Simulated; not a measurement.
# ReAg2Cl6Au2Ge2Ca, a composed functional: a self-consistent calculation at fixed positions

Program: an electronic-structure code (development build), plane waves with its own PAW datasets. The cell is a stack of two films. It was generated, and needn't be a real material.

## Input

Lengths are in Å, energies in eV and positions fractional. Keys for the starting density, mixing and convergence are left out.

```yaml
crystal:
  lattice:
    - [6.140651, 0.015417, -0.041286]
    - [-3.062486, -5.477509, 0.020298]
    - [-0.062803, 0.000345, 9.244679]
  atoms:
    - { symbol: Re, position: [0.44068, 0.76838, 0.318416] }
    - { symbol: Ag, position: [0.788056, 0.437567, 0.143035] }
    - { symbol: Ag, position: [0.054112, 0.014103, 0.459906] }
    - { symbol: Cl, position: [0.387652, 0.409609, 0.178673] }
    - { symbol: Cl, position: [0.570836, 0.614945, 0.532842] }
    - { symbol: Cl, position: [0.051665, 0.560257, 0.401529] }
    - { symbol: Cl, position: [0.471582, 0.073007, 0.441981] }
    - { symbol: Cl, position: [0.336091, 0.896529, 0.094201] }
    - { symbol: Cl, position: [0.840334, 0.971481, 0.223788] }
    - { symbol: Au, position: [0.719378, 0.789065, 0.878073] }
    - { symbol: Au, position: [0.239094, 0.27285, 0.862316] }
    - { symbol: Ge, position: [0.84929, 0.152081, 0.703432] }
    - { symbol: Ge, position: [0.611704, 0.417727, 0.731902] }
    - { symbol: Ca, position: [0.229853, 0.794604, 0.710264] }
kpoints:
  mp_grid: { grid: [4, 4, 2], shift: [0.0, 0.0, 0.0] }
magnetization:
  spin_polarized: false
scf:
  occupations: { method: fermi_dirac }
  lower_state_search: "off"
hamiltonian:
  pseudopotentials: { kind: paw }
  xc:
    exchange: { pbe: { weight: 1.0, kappa: 0.586, mu: 0.1239 } }
    correlation: lda
basis:
  ecutwfc: 420
```

## Result

- Free energy: -68928.8540 eV per cell, -4923.4896 eV per atom (its zero depends on the PAW datasets)
- Energy extrapolated to zero smearing: -68928.6991 eV per cell
- Valence electrons: 171
- k-points at the start of the run: 20
- Spin: not polarised

Electrons near each atom are the smooth valence density's integral over a sphere (radii in Å: Re 1.40, Ag 1.40, Cl 1.28, Au 1.40, Ge 1.40, Ca 1.40). The spheres may overlap, only waves up to 11 Å⁻¹ are summed, and the values aren't ionic charges.

| Atom | Electrons |
|---|---|
| Re 1 | 13.98 |
| Ag 2 | 17.86 |
| Ag 3 | 18.05 |
| Cl 4 | 6.28 |
| Cl 5 | 6.33 |
| Cl 6 | 6.38 |
| Cl 7 | 6.49 |
| Cl 8 | 6.22 |
| Cl 9 | 6.32 |
| Au 10 | 17.83 |
| Au 11 | 17.88 |
| Ge 12 | 12.80 |
| Ge 13 | 13.10 |
| Ca 14 | 8.29 |

Long-wave Fourier components of the smooth valence density, as its integral over the cell times exp(-iG·r), in electrons:

| h k l | d, Å | Re | Im |
|---|---|---|---|
| 0 0 1 | 9.244 | -3.46 | 8.89 |
| 0 1 0 | 5.470 | 3.84 | 0.28 |
| 1 -1 0 | 5.357 | 23.5 | 1.31 |
| 1 0 0 | 5.352 | -4.39 | 11.7 |
| 0 1 -1 | 4.708 | -33.5 | -8.30 |
| 0 1 1 | 4.707 | -4.83 | -3.25 |
| 1 -1 -1 | 4.659 | 9.65 | -25.1 |
| 1 0 -1 | 4.656 | -4.11 | 10.4 |
| 0 0 2 | 4.622 | -22.4 | 14.3 |
| 1 -1 1 | 4.612 | 1.76 | 21.5 |
| 1 0 1 | 4.608 | -12.9 | 11.7 |
| 0 1 -2 | 3.531 | 28.3 | -10.8 |
| 0 1 2 | 3.530 | 2.33 | 24.5 |
| 1 -1 -2 | 3.520 | 31.9 | -38.8 |

This state isn't known to be the ground state.
